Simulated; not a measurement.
# O2Rb2Hg, r2SCAN: a self-consistent calculation at fixed positions

Program: an electronic-structure code (development build), plane waves with its own PAW datasets. The cell is strained, with displaced atoms. It was generated, and needn't be a real material.

## Input

Lengths are in Å, energies in eV and positions fractional. Keys for the starting density, mixing and convergence are left out.

```yaml
crystal:
  lattice:
    - [-0.032347, 4.111561, 0.040306]
    - [4.112725, -0.032347, 0.022322]
    - [2.001841, 1.970364, -7.037367]
  atoms:
    - { symbol: O, position: [0.13322, 0.133296, 0.724783] }
    - { symbol: O, position: [0.862985, 0.86768, 0.275151] }
    - { symbol: Rb, position: [0.36469, 0.323058, 0.31615] }
    - { symbol: Rb, position: [0.651339, 0.664076, 0.673383] }
    - { symbol: Hg, position: [0.000875, 0.9918, 0.991825] }
kpoints:
  mp_grid: { grid: [5, 5, 3], shift: [0.5, 0.0, 0.5] }
magnetization:
  spin_polarized: false
scf:
  occupations: { method: methfessel_paxton, width: 0.0271 }
  lower_state_search: "off"
hamiltonian:
  pseudopotentials: { kind: paw }
  xc: r2scan
basis:
  ecutwfc: 500
```

## Result

- Free energy: -21521.4229 eV per cell, -4304.2846 eV per atom (its zero depends on the PAW datasets)
- Energy extrapolated to zero smearing: -21521.4229 eV per cell
- Valence electrons: 50
- k-points at the start of the run: 38
- Spin: not polarised

Electrons near each atom are the smooth valence density's integral over a sphere (radii in Å: O 0.95, Rb 1.40, Hg 1.40). The spheres may overlap, only waves up to 11 Å⁻¹ are summed, and the values aren't ionic charges.

| Atom | Electrons |
|---|---|
| O 1 | 5.66 |
| O 2 | 5.60 |
| Rb 3 | 7.49 |
| Rb 4 | 7.49 |
| Hg 5 | 18.98 |

Long-wave Fourier components of the smooth valence density, as the integral over the cell of the density times exp(-iG·r), in electrons:

| h k l | d, Å | Re | Im |
|---|---|---|---|
| 0 0 1 | 7.067 | 9.61 | 0.68 |
| 1 0 0 | 3.968 | 15.1 | 0.36 |
| 0 1 0 | 3.960 | 16.7 | 0.55 |
| 0 1 1 | 3.937 | 15.0 | 1.04 |
| 1 0 1 | 3.926 | 16.8 | 0.84 |
| 0 0 2 | 3.534 | -2.11 | 1.01 |
| 1 0 -1 | 3.128 | 13.5 | -1.52 |
| 0 1 -1 | 3.115 | 13.8 | 0.11 |
| 0 1 2 | 3.081 | 13.0 | 2.87 |
| 1 0 2 | 3.068 | 13.3 | 1.26 |
| 1 -1 0 | 2.931 | 29.0 | -1.28 |
| 1 1 1 | 2.884 | 28.7 | 1.44 |
| 1 -1 -1 | 2.713 | 7.83 | -1.01 |
| 1 -1 1 | 2.701 | 5.91 | 0.17 |

This state isn't known to be the ground state.
